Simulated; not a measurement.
# O8Na6Sb2, r2SCAN: a self-consistent calculation at fixed positions

Program: an electronic-structure code (development build), plane waves with its own PAW datasets. The cell is a known structure type with other elements put in, at an estimated volume, with no exact symmetry. It was generated, and needn't be a real material. It carries a charge of +1 e.

## Input

Lengths are in Å, energies in eV and positions fractional. Keys for the starting density, mixing and convergence are left out.

```yaml
crystal:
  lattice:
    - [5.75663231, -0.13187865, 0.01600585]
    - [-0.1500851, 6.68057371, 0.02328216]
    - [-1.77361995, 0.05899624, 5.19116157]
  atoms:
    - { symbol: O, position: [0.225786, 0.313878, 0.452197] }
    - { symbol: O, position: [0.758911, 0.352739, 0.999287] }
    - { symbol: O, position: [0.781055, 0.673499, 0.541171] }
    - { symbol: O, position: [0.221897, 0.644127, 0.980945] }
    - { symbol: Na, position: [0.489347, 0.401958, 0.265307] }
    - { symbol: Na, position: [0.491081, 0.575171, 0.744143] }
    - { symbol: Sb, position: [0.94586, 0.120685, 0.213553] }
    - { symbol: Sb, position: [0.039079, 0.867754, 0.742991] }
    - { symbol: O, position: [0.227112, 0.111222, 0.011184] }
    - { symbol: O, position: [0.783069, 0.115773, 0.542369] }
    - { symbol: O, position: [0.782284, 0.886029, 0.964763] }
    - { symbol: O, position: [0.191765, 0.900902, 0.491078] }
    - { symbol: Na, position: [0.511699, 0.885268, 0.24719] }
    - { symbol: Na, position: [0.513336, 0.150117, 0.787344] }
    - { symbol: Na, position: [0.016199, 0.621336, 0.257665] }
    - { symbol: Na, position: [0.007376, 0.388306, 0.733623] }
kpoints:
  mp_grid: { grid: [4, 3, 4], shift: [0.0, 0.0, 0.5] }
magnetization:
  spin_polarized: true
scf:
  occupations: { method: fermi_dirac }
hamiltonian:
  pseudopotentials: { kind: paw }
  xc: r2scan
total_charge: 1
basis:
  ecutwfc: 500
```

## Result

- Free energy: -26489.0647 eV per cell, -1655.5665 eV per atom (its zero depends on the PAW datasets)
- Energy extrapolated to zero smearing: -26488.9796 eV per cell
- Valence electrons: 131
- k-points at the start of the run: 24
- Spin: collinear
- Total spin moment of the cell: about 0.9 μB

Electrons near each atom are the smooth valence density's integral over a sphere (radii in Å: O 0.95, Na 1.40, Sb 1.40). The spheres may overlap, only waves up to 11 Å⁻¹ are summed, and the values aren't ionic charges. The spin moments are the program's own, from other spheres that don't overlap.

| Atom | Electrons | Spin moment, μB |
|---|---|---|
| O 1 | 5.57 | 0.35 |
| O 2 | 5.65 | 0.07 |
| O 3 | 5.64 | 0.22 |
| O 4 | 5.63 | 0.13 |
| Na 5 | 8.40 | 0.00 |
| Na 6 | 8.36 | 0.00 |
| Sb 7 | 13.09 | 0.00 |
| Sb 8 | 13.52 | 0.00 |
| O 9 | 5.60 | 0.02 |
| O 10 | 5.56 | 0.09 |
| O 11 | 5.63 | 0.00 |
| O 12 | 5.74 | 0.03 |
| Na 13 | 8.44 | 0.00 |
| Na 14 | 8.70 | 0.00 |
| Na 15 | 8.52 | 0.00 |
| Na 16 | 8.56 | 0.00 |

Long-wave Fourier components of the smooth valence density, as the integral over the cell of the density times exp(-iG·r), in electrons:

| h k l | d, Å | Re | Im |
|---|---|---|---|
| 0 1 0 | 6.675 | 8.52 | -1.91 |
| 1 0 0 | 5.449 | 15.7 | 0.46 |
| 0 0 1 | 5.196 | 2.44 | 2.55 |
| 1 0 -1 | 4.560 | -2.07 | -0.23 |
| 1 -1 0 | 4.308 | 5.02 | -1.75 |
| 1 1 0 | 4.140 | 11.2 | 6.92 |
| 0 1 1 | 4.114 | -3.04 | -4.06 |
| 0 1 -1 | 4.086 | 6.75 | -0.88 |
| 1 -1 -1 | 3.838 | -16.2 | 1.04 |
| 1 1 -1 | 3.696 | 8.71 | -2.04 |
| 0 2 0 | 3.338 | 1.14 | 0.35 |
| 1 0 1 | 3.273 | -1.89 | 2.00 |
| 1 -1 1 | 2.962 | 3.18 | 1.75 |
| 1 1 1 | 2.916 | 0.44 | 3.05 |

This state isn't known to be the ground state.
